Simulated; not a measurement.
# Bi2Ba2S8B2, PBE: a self-consistent calculation at fixed positions

Program: an electronic-structure code (development build), plane waves with its own PAW datasets. The cell matches entry 4316058 of the Crystallography Open Database, at 1.022 times its volume per atom.

## Input

Lengths are in Å, energies in eV and positions fractional. Keys for the starting density, mixing and convergence are left out.

```yaml
crystal:
  lattice:
    - [0.0, 6.291273, 0.0]
    - [7.549185, -3.145637, 0.0]
    - [1.531585, 0.0, -7.458629]
  atoms:
    - { symbol: Bi, position: [0.4535, 0.907, 0.2573] }
    - { symbol: Bi, position: [0.5465, 0.093, 0.7427] }
    - { symbol: Ba, position: [0.81908, 0.63816, 0.69226] }
    - { symbol: Ba, position: [0.18092, 0.36184, 0.30774] }
    - { symbol: S, position: [0.3411, 0.6822, 0.5497] }
    - { symbol: S, position: [0.6589, 0.3178, 0.4503] }
    - { symbol: S, position: [0.9657, 0.9314, 0.3195] }
    - { symbol: S, position: [0.0343, 0.0686, 0.6805] }
    - { symbol: S, position: [0.61098, 0.71916, 0.0688] }
    - { symbol: S, position: [0.89182, 0.28084, 0.9312] }
    - { symbol: S, position: [0.38902, 0.28084, 0.9312] }
    - { symbol: S, position: [0.10818, 0.71916, 0.0688] }
    - { symbol: B, position: [0.8969, 0.7938, 0.1556] }
    - { symbol: B, position: [0.1031, 0.2062, 0.8444] }
kpoints:
  mp_grid: { grid: [3, 3, 3], shift: [0.0, 0.0, 0.5] }
magnetization:
  spin_polarized: false
scf:
  occupations: { method: fermi_dirac }
  lower_state_search: "off"
hamiltonian:
  pseudopotentials: { kind: paw }
  xc: pbe
basis:
  ecutwfc: 420
```

## Result

- Free energy: -44233.8018 eV per cell, -3159.5573 eV per atom (its zero depends on the PAW datasets)
- Energy extrapolated to zero smearing: -44233.8018 eV per cell
- Valence electrons: 104
- k-points at the start of the run: 10
- Spin: not polarised

Electrons near each atom are the smooth valence density's integral over a sphere (radii in Å: Bi 1.40, Ba 1.40, S 1.32, B 1.15). The spheres may overlap, only waves up to 11 Å⁻¹ are summed, and the values aren't ionic charges.

| Atom | Electrons |
|---|---|
| Bi 1 | 12.67 |
| Bi 2 | 12.67 |
| Ba 3 | 7.32 |
| Ba 4 | 7.32 |
| S 5 | 5.27 |
| S 6 | 5.27 |
| S 7 | 5.52 |
| S 8 | 5.52 |
| S 9 | 5.48 |
| S 10 | 5.48 |
| S 11 | 5.48 |
| S 12 | 5.48 |
| B 13 | 3.33 |
| B 14 | 3.33 |

Long-wave Fourier components of the smooth valence density, as the integral over the cell of the density times exp(-iG·r), in electrons:

| h k l | d, Å | Re | Im |
|---|---|---|---|
| 0 0 1 | 7.459 | 0.50 | 0.00 |
| 0 1 0 | 7.395 | 14.1 | 0.00 |
| 0 1 1 | 5.875 | 15.9 | 0.00 |
| 1 0 0 | 5.789 | -9.26 | 0.00 |
| 1 -1 0 | 5.789 | -9.26 | 0.00 |
| 0 1 -1 | 4.792 | -15.2 | 0.00 |
| 1 -1 -1 | 4.758 | -8.56 | 0.00 |
| 1 0 1 | 4.758 | -8.56 | 0.00 |
| 1 0 -1 | 4.408 | 12.0 | 0.00 |
| 1 -1 1 | 4.408 | 12.0 | 0.00 |
| 1 1 0 | 3.880 | -10.1 | 0.00 |
| 1 -2 0 | 3.880 | -10.1 | 0.00 |
| 0 0 2 | 3.729 | -16.8 | 0.00 |
| 0 2 0 | 3.697 | -10.2 | 0.00 |

This state isn't known to be the ground state.
